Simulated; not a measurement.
# CoTiF6, PBE +U: a self-consistent calculation at fixed positions

Program: an electronic-structure code (development build), plane waves with its own PAW datasets. The cell is a known structure type with other elements put in, at an estimated volume. It was generated, and needn't be a real material.

## Input

Lengths are in Å, energies in eV and positions fractional. Keys for the starting density, mixing and convergence are left out.

```yaml
crystal:
  lattice:
    - [0.0, 3.98829302, 3.98829302]
    - [3.98829302, 0.0, 3.98829302]
    - [3.98829302, 3.98829302, 0.0]
  atoms:
    - { symbol: Co, position: [0.0, 0.0, 0.0], spin: 3, spin_axis: [-0.95853, -0.02251, 0.28409] }
    - { symbol: Ti, position: [0.5, 0.5, 0.5], spin: 1, spin_axis: [0.31833, -0.79402, -0.51789] }
    - { symbol: F, position: [0.748, 0.252, 0.252] }
    - { symbol: F, position: [0.252, 0.748, 0.252] }
    - { symbol: F, position: [0.252, 0.748, 0.748] }
    - { symbol: F, position: [0.748, 0.252, 0.748] }
    - { symbol: F, position: [0.252, 0.252, 0.748] }
    - { symbol: F, position: [0.748, 0.748, 0.252] }
kpoints:
  mp_grid: { grid: [4, 4, 4], shift: [0.0, 0.0, 0.0] }
magnetization:
  noncollinear: true
  spin_orbit: false
scf:
  occupations: { method: fermi_dirac }
hamiltonian:
  pseudopotentials: { kind: paw }
  xc: pbe
  hubbard:
    projectors: all-electron-ortho-atomic
    sites:
      - { species: Co, l: d, u_eff: 3.92 }
      - { species: Ti, l: d, u_eff: 1.73 }
basis:
  ecutwfc: 420
```

## Result

- Free energy: -12479.2983 eV per cell, -1559.9123 eV per atom (its zero depends on the PAW datasets)
- Energy extrapolated to zero smearing: -12479.2983 eV per cell
- Valence electrons: 71
- k-points at the start of the run: 36
- Spin: spinor wavefunctions
- Total spin moment of the cell: about (-2.9, -0.1, 0.8) μB

Electrons near each atom are the smooth valence density's integral over a sphere (radii in Å: Co 1.39, Ti 1.40, F 0.96). The spheres may overlap, only waves up to 11 Å⁻¹ are summed, and the values aren't ionic charges. The spin moments are the program's own, under a smooth weight round each atom that overlaps its neighbours', so an atom can show some of a neighbour's spin and they needn't add up to the total.

| Atom | Electrons | Spin moment (x, y, z), μB |
|---|---|---|
| Co 1 | 16.45 | -2.56, -0.08, 0.75 |
| Ti 2 | 11.20 | -0.05, 0.00, 0.01 |
| F 3 | 6.71 | -0.11, 0.00, 0.03 |
| F 4 | 6.71 | -0.11, 0.00, 0.03 |
| F 5 | 6.71 | -0.11, 0.00, 0.03 |
| F 6 | 6.71 | -0.11, 0.00, 0.03 |
| F 7 | 6.71 | -0.11, 0.00, 0.03 |
| F 8 | 6.71 | -0.11, 0.00, 0.03 |

Eigenvalues of the Hubbard occupation matrices (spin and orbital together):

- Co 1 3d: 0.03 0.09 0.09 0.99 0.99 0.99 0.99 1.00 1.00 1.00
- Ti 2 3d: 0.15 0.16 0.16 0.16 0.16 0.16 0.23 0.23 0.26 0.26

Long-wave Fourier components of the smooth valence density, as the integral over the cell of the density times exp(-iG·r), in electrons:

| h k l | d, Å | Re | Im |
|---|---|---|---|
| 0 0 1 | 4.605 | 4.93 | 0.00 |
| 0 1 0 | 4.605 | 4.95 | 0.00 |
| 1 0 0 | 4.605 | 4.93 | 0.00 |
| 1 1 1 | 4.605 | 4.93 | 0.00 |
| 0 1 1 | 3.988 | 34.3 | 0.00 |
| 1 0 1 | 3.988 | 34.3 | 0.00 |
| 1 1 0 | 3.988 | 34.3 | 0.00 |
| 0 1 -1 | 2.820 | 8.10 | 0.00 |
| 1 0 -1 | 2.820 | 8.03 | 0.00 |
| 1 1 2 | 2.820 | 8.03 | 0.00 |
| 1 2 1 | 2.820 | 8.10 | 0.00 |
| 1 -1 0 | 2.820 | 8.10 | 0.00 |
| 2 1 1 | 2.820 | 8.03 | 0.00 |
| 0 1 2 | 2.405 | 5.25 | 0.00 |

This state isn't known to be the ground state.
